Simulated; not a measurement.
# IrCr2Se4, PBE: a self-consistent calculation at fixed positions

Program: an electronic-structure code (development build), plane waves with its own PAW datasets. The cell is a known structure type with other elements put in, at an estimated volume. It was generated, and needn't be a real material.

## Input

Lengths are in Å, energies in eV and positions fractional. Keys for the starting density, mixing and convergence are left out.

```yaml
crystal:
  lattice:
    - [0.0, 3.610146, 0.0]
    - [6.270253, 0.0, 0.0]
    - [-3.027381, 1.805073, -5.878689]
  atoms:
    - { symbol: Ir, position: [0.5, 0.5, 0.0] }
    - { symbol: Cr, position: [0.242, 0.7673, 0.516] }
    - { symbol: Cr, position: [0.758, 0.2327, 0.484] }
    - { symbol: Se, position: [0.87, 0.478, 0.26] }
    - { symbol: Se, position: [0.13, 0.522, 0.74] }
    - { symbol: Se, position: [0.381, 0.942, 0.238] }
    - { symbol: Se, position: [0.619, 0.058, 0.762] }
kpoints:
  mp_grid: { grid: [5, 3, 3], shift: [0.5, 0.0, 0.5] }
magnetization:
  spin_polarized: false
scf:
  occupations: { method: gaussian, width: 0.1671 }
  lower_state_search: "off"
hamiltonian:
  pseudopotentials: { kind: paw }
  xc: pbe
basis:
  ecutwfc: 420
```

## Result

- Free energy: -40567.3732 eV per cell, -5795.3390 eV per atom (its zero depends on the PAW datasets)
- Energy extrapolated to zero smearing: -40567.2717 eV per cell
- Valence electrons: 109
- k-points at the start of the run: 23
- Spin: not polarised

Electrons near each atom are the smooth valence density's integral over a sphere (radii in Å: Ir 1.40, Cr 1.40, Se 1.40). The spheres may overlap, only waves up to 11 Å⁻¹ are summed, and the values aren't ionic charges.

| Atom | Electrons |
|---|---|
| Ir 1 | 16.12 |
| Cr 2 | 13.33 |
| Cr 3 | 13.33 |
| Se 4 | 15.19 |
| Se 5 | 15.19 |
| Se 6 | 15.11 |
| Se 7 | 15.11 |

Long-wave Fourier components of the smooth valence density, as its integral over the cell times exp(-iG·r), in electrons:

| h k l | d, Å | Re | Im |
|---|---|---|---|
| 0 0 1 | 5.879 | -9.66 | 0.00 |
| 0 1 0 | 5.574 | -13.2 | 0.00 |
| 0 1 -1 | 5.490 | -16.9 | 0.00 |
| 1 0 0 | 3.451 | -11.3 | 0.00 |
| 1 0 1 | 3.451 | -11.3 | 0.00 |
| 0 1 1 | 3.351 | -7.01 | 0.00 |
| 0 1 -2 | 3.296 | -12.9 | 0.00 |
| 0 2 -1 | 3.135 | 8.45 | 0.00 |
| 1 1 0 | 3.128 | 6.79 | 0.00 |
| 1 -1 1 | 3.128 | 6.79 | 0.00 |
| 0 0 2 | 2.939 | -14.6 | 0.00 |
| 0 2 0 | 2.787 | 27.1 | 0.00 |
| 1 1 1 | 2.772 | -43.4 | 0.00 |
| 1 -1 0 | 2.772 | -43.4 | 0.00 |

This state isn't known to be the ground state.
